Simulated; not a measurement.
# SnSrLi2Se4, r2SCAN: a self-consistent calculation at fixed positions

Program: an electronic-structure code (development build), plane waves with its own PAW datasets. The cell is a known structure type with other elements put in, at an estimated volume. It was generated, and needn't be a real material.

## Input

Lengths are in Å, energies in eV and positions fractional. Keys for the starting density, mixing and convergence are left out.

```yaml
crystal:
  lattice:
    - [-3.434312, 3.434312, 4.083628]
    - [3.434312, -3.434312, 4.083628]
    - [3.434312, 3.434312, -4.083628]
  atoms:
    - { symbol: Sn, position: [0.0, 0.0, 0.0] }
    - { symbol: Sr, position: [0.5, 0.5, 0.0] }
    - { symbol: Li, position: [0.25, 0.75, 0.5] }
    - { symbol: Li, position: [0.75, 0.25, 0.5] }
    - { symbol: Se, position: [0.03526, 0.03526, 0.4132] }
    - { symbol: Se, position: [0.96474, 0.37794, 0.0] }
    - { symbol: Se, position: [0.62206, 0.62206, 0.5868] }
    - { symbol: Se, position: [0.37794, 0.96474, 0.0] }
kpoints:
  mp_grid: { grid: [4, 4, 4], shift: [0.5, 0.5, 0.5] }
magnetization:
  spin_polarized: false
scf:
  occupations: { method: methfessel_paxton, width: 0.0254 }
  lower_state_search: "off"
hamiltonian:
  pseudopotentials: { kind: paw }
  xc: r2scan
basis:
  ecutwfc: 500
```

## Result

- Free energy: -31926.9260 eV per cell, -3990.8657 eV per atom (its zero depends on the PAW datasets)
- Energy extrapolated to zero smearing: -31926.9260 eV per cell
- Valence electrons: 94
- k-points at the start of the run: 11
- Spin: not polarised

Electrons near each atom are the smooth valence density's integral over a sphere (radii in Å: Sn 1.40, Sr 1.40, Li 1.40, Se 1.40). The spheres may overlap, only waves up to 11 Å⁻¹ are summed, and the values aren't ionic charges.

| Atom | Electrons |
|---|---|
| Sn 1 | 12.47 |
| Sr 2 | 7.96 |
| Li 3 | 2.78 |
| Li 4 | 2.78 |
| Se 5 | 15.20 |
| Se 6 | 15.20 |
| Se 7 | 15.20 |
| Se 8 | 15.20 |

Long-wave Fourier components of the smooth valence density, as its integral over the cell times exp(-iG·r), in electrons:

| h k l | d, Å | Re | Im |
|---|---|---|---|
| 0 1 0 | 5.257 | 11.1 | 0.00 |
| 0 1 -1 | 5.257 | 11.1 | 0.00 |
| 1 0 0 | 5.257 | 11.1 | 0.00 |
| 1 0 -1 | 5.257 | 11.1 | 0.00 |
| 0 0 1 | 4.857 | 17.2 | 0.00 |
| 1 -1 0 | 4.857 | 17.2 | 0.00 |
| 1 1 -1 | 4.084 | -16.5 | 0.00 |
| 1 -1 1 | 3.434 | -22.4 | 0.00 |
| 1 -1 -1 | 3.434 | -22.4 | 0.00 |
| 0 2 -1 | 3.126 | 15.2 | 34.9 |
| 1 1 0 | 3.126 | 15.2 | -34.9 |
| 1 1 -2 | 3.126 | 15.2 | -34.9 |
| 2 0 -1 | 3.126 | 15.2 | 34.9 |
| 0 1 1 | 2.875 | -1.22 | -18.8 |

This state isn't known to be the ground state.
